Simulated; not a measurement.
# Pd3LuB, a composed functional: a self-consistent calculation at fixed positions

Program: an electronic-structure code (development build), plane waves with its own PAW datasets. The cell is a known structure type with other elements put in, at an estimated volume. It was generated, and needn't be a real material.

## Input

Lengths are in Å, energies in eV and positions fractional. Keys for the starting density, mixing and convergence are left out.

```yaml
crystal:
  lattice:
    - [4.112314, 0.0, 0.0]
    - [0.0, 4.112314, 0.0]
    - [0.0, 0.0, 4.112314]
  atoms:
    - { symbol: Pd, position: [0.0, 0.5, 0.5] }
    - { symbol: Pd, position: [0.5, 0.0, 0.5] }
    - { symbol: Pd, position: [0.5, 0.5, 0.0] }
    - { symbol: Lu, position: [0.0, 0.0, 0.0] }
    - { symbol: B, position: [0.5, 0.5, 0.5] }
kpoints:
  mp_grid: { grid: [5, 5, 5], shift: [0.0, 0.0, 0.0] }
magnetization:
  spin_polarized: false
scf:
  occupations: { method: gaussian, width: 0.0488 }
  lower_state_search: "off"
hamiltonian:
  pseudopotentials: { kind: paw }
  xc: { exchange: { pbe: 0.13, b88: 0.87 }, correlation: pbesol }
basis:
  ecutwfc: 420
```

## Result

- Free energy: -35926.7454 eV per cell, -7185.3491 eV per atom (its zero depends on the PAW datasets)
- Energy extrapolated to zero smearing: -35926.7412 eV per cell
- Valence electrons: 82
- k-points at the start of the run: 10
- Spin: not polarised

Electrons near each atom are the smooth valence density's integral over a sphere (radii in Å: Pd 1.40, Lu 1.40, B 1.15). The spheres may overlap, only waves up to 11 Å⁻¹ are summed, and the values aren't ionic charges.

| Atom | Electrons |
|---|---|
| Pd 1 | 17.75 |
| Pd 2 | 17.75 |
| Pd 3 | 17.75 |
| Lu 4 | 22.98 |
| B 5 | 3.53 |

Long-wave Fourier components of the smooth valence density, as its integral over the cell times exp(-iG·r), in electrons:

| h k l | d, Å | Re | Im |
|---|---|---|---|
| 0 0 1 | 4.112 | 3.85 | 0.00 |
| 0 1 0 | 4.112 | 3.85 | 0.00 |
| 1 0 0 | 4.112 | 3.85 | 0.00 |
| 0 1 1 | 2.908 | 6.76 | 0.00 |
| 0 1 -1 | 2.908 | 6.76 | 0.00 |
| 1 0 1 | 2.908 | 6.76 | 0.00 |
| 1 0 -1 | 2.908 | 6.76 | 0.00 |
| 1 1 0 | 2.908 | 6.76 | 0.00 |
| 1 -1 0 | 2.908 | 6.76 | 0.00 |
| 1 1 1 | 2.374 | 41.6 | 0.00 |
| 1 1 -1 | 2.374 | 41.6 | 0.00 |
| 1 -1 1 | 2.374 | 41.6 | 0.00 |
| 1 -1 -1 | 2.374 | 41.6 | 0.00 |
| 0 0 2 | 2.056 | 36.5 | 0.00 |

This state isn't known to be the ground state.
